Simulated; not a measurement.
# SbSe4Sr3, HSE06: a self-consistent calculation at fixed positions

Program: an electronic-structure code (development build), plane waves with its own PAW datasets. The cell is a known structure type with other elements put in, then strained and with its atoms displaced. It was generated, and needn't be a real material.

## Input

Lengths are in Å, energies in eV and positions fractional. Keys for the starting density, mixing and convergence are left out.

```yaml
crystal:
  lattice:
    - [-4.029499, 4.02761, 3.981455]
    - [4.056588, -4.031876, 4.012809]
    - [4.036831, 4.039207, -3.98572]
  atoms:
    - { symbol: Sb, position: [0.026609, 0.014188, 0.033399] }
    - { symbol: Se, position: [0.391533, 0.350501, 0.383743] }
    - { symbol: Se, position: [0.597482, 0.988346, 0.981485] }
    - { symbol: Se, position: [0.966544, 0.033679, 0.600474] }
    - { symbol: Se, position: [0.978175, 0.609065, 0.999077] }
    - { symbol: Sr, position: [0.019601, 0.492364, 0.489766] }
    - { symbol: Sr, position: [0.527298, 0.042729, 0.575243] }
    - { symbol: Sr, position: [0.483447, 0.536766, 0.96072] }
kpoints:
  mp_grid: { grid: [2, 2, 2], shift: [0, 0, 0] }
magnetization:
  spin_polarized: false
scf:
  occupations: { method: cold, width: 0.0964 }
hamiltonian:
  pseudopotentials: { kind: paw }
  xc: hse06
basis:
  ecutwfc: 420
```

## Result

The hybrid ran on the mesh above. Its free energy and density were then corrected to a 3×3×3 mesh, by adding the change that a PBE run showed between the two meshes.

- Free energy: -39020.1691 eV per cell, -4877.5211 eV per atom (its zero depends on the PAW datasets)
- Valence electrons: 109
- k-points at the start of the run: 8
- Spin: not polarised

Electrons near each atom are the smooth valence density's integral over a sphere (radii in Å: Sb 1.40, Se 1.40, Sr 1.40). The spheres may overlap, only waves up to 11 Å⁻¹ are summed, and the values aren't ionic charges.

| Atom | Electrons |
|---|---|
| Sb 1 | 13.06 |
| Se 2 | 15.11 |
| Se 3 | 15.07 |
| Se 4 | 14.96 |
| Se 5 | 15.01 |
| Sr 6 | 7.92 |
| Sr 7 | 8.00 |
| Sr 8 | 7.96 |

Long-wave Fourier components of the smooth valence density, as its integral over the cell times exp(-iG·r), in electrons:

| h k l | d, Å | Re | Im |
|---|---|---|---|
| 0 0 1 | 5.719 | 11.7 | 2.97 |
| 1 -1 0 | 5.708 | 10.8 | 2.89 |
| 0 1 0 | 5.707 | 13.9 | -6.25 |
| 0 1 -1 | 5.681 | 10.1 | 8.99 |
| 1 0 0 | 5.675 | 10.3 | 1.72 |
| 1 0 -1 | 5.668 | 13.0 | 5.24 |
| 1 -1 -1 | 4.047 | -3.43 | 3.19 |
| 1 -1 1 | 4.033 | -16.5 | -8.41 |
| 1 1 -1 | 3.997 | -11.2 | -6.43 |
| 0 1 1 | 3.304 | -1.25 | 31.1 |
| 1 -2 0 | 3.301 | 2.72 | 31.7 |
| 1 0 1 | 3.295 | -4.44 | 15.3 |
| 1 -2 1 | 3.293 | -3.96 | 7.91 |
| 1 0 -2 | 3.291 | 2.31 | 29.2 |

This state isn't known to be the ground state.
